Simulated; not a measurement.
# ZrPd3, PBE0: a self-consistent calculation at fixed positions

Program: an electronic-structure code (development build), plane waves with its own PAW datasets. The cell is a known structure type with other elements put in, at an estimated volume. It was generated, and needn't be a real material.

## Input

Lengths are in Å, energies in eV and positions fractional. Keys for the starting density, mixing and convergence are left out.

```yaml
crystal:
  lattice:
    - [3.92906, 0.0, 0.0]
    - [0.0, 3.92906, 0.0]
    - [0.0, 0.0, 3.92906]
  atoms:
    - { symbol: Zr, position: [0.0, 0.0, 0.0], spin: 0.0 }
    - { symbol: Pd, position: [0.0, 0.5, 0.5], spin: 1.0 }
    - { symbol: Pd, position: [0.5, 0.0, 0.5], spin: 1.0 }
    - { symbol: Pd, position: [0.5, 0.5, 0.0], spin: 1.0 }
kpoints:
  mp_grid: { grid: [3, 3, 3], shift: [0, 0, 0] }
magnetization:
  spin_polarized: true
scf:
  occupations: { method: fermi_dirac, width: 0.0717 }
hamiltonian:
  pseudopotentials: { kind: paw }
  xc: pbe0
basis:
  ecutwfc: 420
```

## Result

The hybrid ran on the mesh above. Its free energy and density were then corrected to a 5×5×5 mesh, by adding the change that a PBE run showed between the two meshes.

- Free energy: -25113.4642 eV per cell, -6278.3660 eV per atom (its zero depends on the PAW datasets)
- Valence electrons: 66
- k-points at the start of the run: 4
- Spin: collinear, with every site's spin moment under 0.01 μB

Electrons near each atom are the smooth valence density's integral over a sphere (radii in Å: Zr 1.40, Pd 1.40). The spheres may overlap, only waves up to 11 Å⁻¹ are summed, and the values aren't ionic charges.

| Atom | Electrons |
|---|---|
| Zr 1 | 10.07 |
| Pd 2 | 17.60 |
| Pd 3 | 17.60 |
| Pd 4 | 17.60 |

Long-wave Fourier components of the smooth valence density, as the integral over the cell of the density times exp(-iG·r), in electrons:

| h k l | d, Å | Re | Im |
|---|---|---|---|
| 0 0 1 | 3.929 | -6.30 | 0.00 |
| 0 1 0 | 3.929 | -6.30 | 0.00 |
| 1 0 0 | 3.929 | -6.30 | 0.00 |
| 0 1 1 | 2.778 | -5.63 | 0.00 |
| 0 1 -1 | 2.778 | -5.63 | 0.00 |
| 1 0 1 | 2.778 | -5.63 | 0.00 |
| 1 0 -1 | 2.778 | -5.63 | 0.00 |
| 1 1 0 | 2.778 | -5.63 | 0.00 |
| 1 -1 0 | 2.778 | -5.63 | 0.00 |
| 1 1 1 | 2.268 | 30.3 | 0.00 |
| 1 1 -1 | 2.268 | 30.3 | 0.00 |
| 1 -1 1 | 2.268 | 30.3 | 0.00 |
| 1 -1 -1 | 2.268 | 30.3 | 0.00 |
| 0 0 2 | 1.964 | 24.5 | 0.00 |

This state isn't known to be the ground state.
